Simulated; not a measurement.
# Mo2N4, r2SCAN: a self-consistent calculation at fixed positions

Program: an electronic-structure code (development build), plane waves with its own PAW datasets. The cell is a known structure type with other elements put in, at an estimated volume. It was generated, and needn't be a real material.

## Input

Lengths are in Å, energies in eV and positions fractional. Keys for the starting density, mixing and convergence are left out.

```yaml
crystal:
  lattice:
    - [4.904028, 0.0, 0.0]
    - [0.0, 4.904028, 0.0]
    - [0.0, 0.0, 2.846528]
  atoms:
    - { symbol: Mo, position: [0.0, 0.0, 0.0] }
    - { symbol: Mo, position: [0.5, 0.5, 0.5] }
    - { symbol: "N", position: [0.3018, 0.3018, 0.0] }
    - { symbol: "N", position: [0.1982, 0.8018, 0.5] }
    - { symbol: "N", position: [0.6982, 0.6982, 0.0] }
    - { symbol: "N", position: [0.8018, 0.1982, 0.5] }
kpoints:
  mp_grid: { grid: [4, 4, 6], shift: [0.5, 0.5, 0.5] }
magnetization:
  spin_polarized: false
scf:
  occupations: { method: cold, width: 0.2972 }
  lower_state_search: "off"
hamiltonian:
  pseudopotentials: { kind: paw }
  xc: r2scan
basis:
  ecutwfc: 500
```

## Result

- Free energy: -11474.2204 eV per cell, -1912.3701 eV per atom (its zero depends on the PAW datasets)
- Energy extrapolated to zero smearing: -11474.2311 eV per cell
- Valence electrons: 48
- k-points at the start of the run: 9
- Spin: not polarised

Electrons near each atom are the smooth valence density's integral over a sphere (radii in Å: Mo 1.40, N 1.02). The spheres may overlap, only waves up to 11 Å⁻¹ are summed, and the values aren't ionic charges.

| Atom | Electrons |
|---|---|
| Mo 1 | 13.34 |
| Mo 2 | 13.34 |
| N 3 | 4.97 |
| N 4 | 4.97 |
| N 5 | 4.97 |
| N 6 | 4.97 |

Long-wave Fourier components of the smooth valence density, as its integral over the cell times exp(-iG·r), in electrons:

| h k l | d, Å | Re | Im |
|---|---|---|---|
| 1 1 0 | 3.468 | 18.7 | 0.00 |
| 1 -1 0 | 3.468 | 18.7 | 0.00 |
| 0 1 1 | 2.462 | 8.33 | 0.00 |
| 0 1 -1 | 2.462 | 8.33 | 0.00 |
| 1 0 1 | 2.462 | 8.33 | 0.00 |
| 1 0 -1 | 2.462 | 8.33 | 0.00 |
| 0 2 0 | 2.452 | 3.05 | 0.00 |
| 2 0 0 | 2.452 | 3.05 | 0.00 |
| 1 1 1 | 2.200 | -8.57 | 0.00 |
| 1 1 -1 | 2.200 | -8.57 | 0.00 |
| 1 -1 1 | 2.200 | 8.57 | 0.00 |
| 1 -1 -1 | 2.200 | 8.57 | 0.00 |
| 1 2 0 | 2.193 | 5.65 | 0.00 |
| 1 -2 0 | 2.193 | -5.65 | 0.00 |

This state isn't known to be the ground state.
